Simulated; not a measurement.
# F6CdPtLi4Si4, RPBE: a self-consistent calculation at fixed positions

Program: an electronic-structure code (development build), plane waves with its own PAW datasets. The cell is a stack of two films. It was generated, and needn't be a real material.

## Input

Lengths are in Å, energies in eV and positions fractional. Keys for the starting density, mixing and convergence are left out.

```yaml
crystal:
  lattice:
    - [4.704966, -0.008177, -0.001015]
    - [-2.345401, -3.995075, -0.005118]
    - [-0.002563, 0.016396, 11.63444]
  atoms:
    - { symbol: F, position: [0.407732, 0.403806, 0.331971] }
    - { symbol: F, position: [0.693478, 0.036939, 0.335376] }
    - { symbol: F, position: [0.081125, 0.765159, 0.334379] }
    - { symbol: F, position: [0.044055, 0.086175, 0.056206] }
    - { symbol: F, position: [0.754397, 0.422739, 0.058969] }
    - { symbol: F, position: [0.369466, 0.70962, 0.050977] }
    - { symbol: Cd, position: [0.728756, 0.74433, 0.201115] }
    - { symbol: Pt, position: [0.413812, 0.091518, 0.438663] }
    - { symbol: Li, position: [0.33674, 0.20802, 0.670726] }
    - { symbol: Li, position: [0.675806, 0.8792, 0.911766] }
    - { symbol: Li, position: [0.679177, 0.882365, 0.732056] }
    - { symbol: Li, position: [0.026247, 0.53288, 0.966431] }
    - { symbol: Si, position: [0.668897, 0.864359, 0.545308] }
    - { symbol: Si, position: [0.013485, 0.548307, 0.786782] }
    - { symbol: Si, position: [0.012859, 0.527845, 0.611702] }
    - { symbol: Si, position: [0.353079, 0.206806, 0.853686] }
kpoints:
  mp_grid: { grid: [5, 5, 2], shift: [0.5, 0.5, 0.5] }
magnetization:
  spin_polarized: false
scf:
  occupations: { method: fermi_dirac, width: 0.1121 }
  lower_state_search: "off"
hamiltonian:
  pseudopotentials: { kind: paw }
  xc: rpbe
basis:
  ecutwfc: 420
```

## Result

- Free energy: -29032.3740 eV per cell, -1814.5234 eV per atom (its zero depends on the PAW datasets)
- Energy extrapolated to zero smearing: -29032.2508 eV per cell
- Valence electrons: 108
- k-points at the start of the run: 25
- Spin: not polarised

Electrons near each atom are the smooth valence density's integral over a sphere (radii in Å: F 0.96, Cd 1.40, Pt 1.40, Li 1.40, Si 1.40). The spheres may overlap, only waves up to 11 Å⁻¹ are summed, and the values aren't ionic charges.

| Atom | Electrons |
|---|---|
| F 1 | 6.77 |
| F 2 | 6.79 |
| F 3 | 6.73 |
| F 4 | 6.63 |
| F 5 | 6.71 |
| F 6 | 6.70 |
| Cd 7 | 18.58 |
| Pt 8 | 17.38 |
| Li 9 | 3.08 |
| Li 10 | 2.87 |
| Li 11 | 3.13 |
| Li 12 | 5.59 |
| Si 13 | 3.23 |
| Si 14 | 3.58 |
| Si 15 | 3.37 |
| Si 16 | 2.97 |

Long-wave Fourier components of the smooth valence density, as its integral over the cell times exp(-iG·r), in electrons:

| h k l | d, Å | Re | Im |
|---|---|---|---|
| 0 0 1 | 11.634 | -0.73 | -32.7 |
| 0 0 2 | 5.817 | 1.44 | 4.99 |
| 1 0 0 | 4.062 | -12.5 | 9.46 |
| 1 -1 0 | 4.049 | 7.98 | -7.45 |
| 0 1 0 | 3.999 | 9.78 | 11.3 |
| 0 0 3 | 3.878 | 11.3 | -15.5 |
| 1 0 -1 | 3.837 | 2.03 | 3.74 |
| 1 0 1 | 3.833 | 24.7 | 17.4 |
| 1 -1 1 | 3.825 | 4.32 | -0.08 |
| 1 -1 -1 | 3.823 | 11.9 | 25.3 |
| 0 1 -1 | 3.785 | -26.0 | 14.3 |
| 0 1 1 | 3.779 | -1.24 | 6.85 |
| 1 0 -2 | 3.333 | -14.5 | -6.20 |
| 1 0 2 | 3.327 | 10.1 | -23.5 |

This state isn't known to be the ground state.
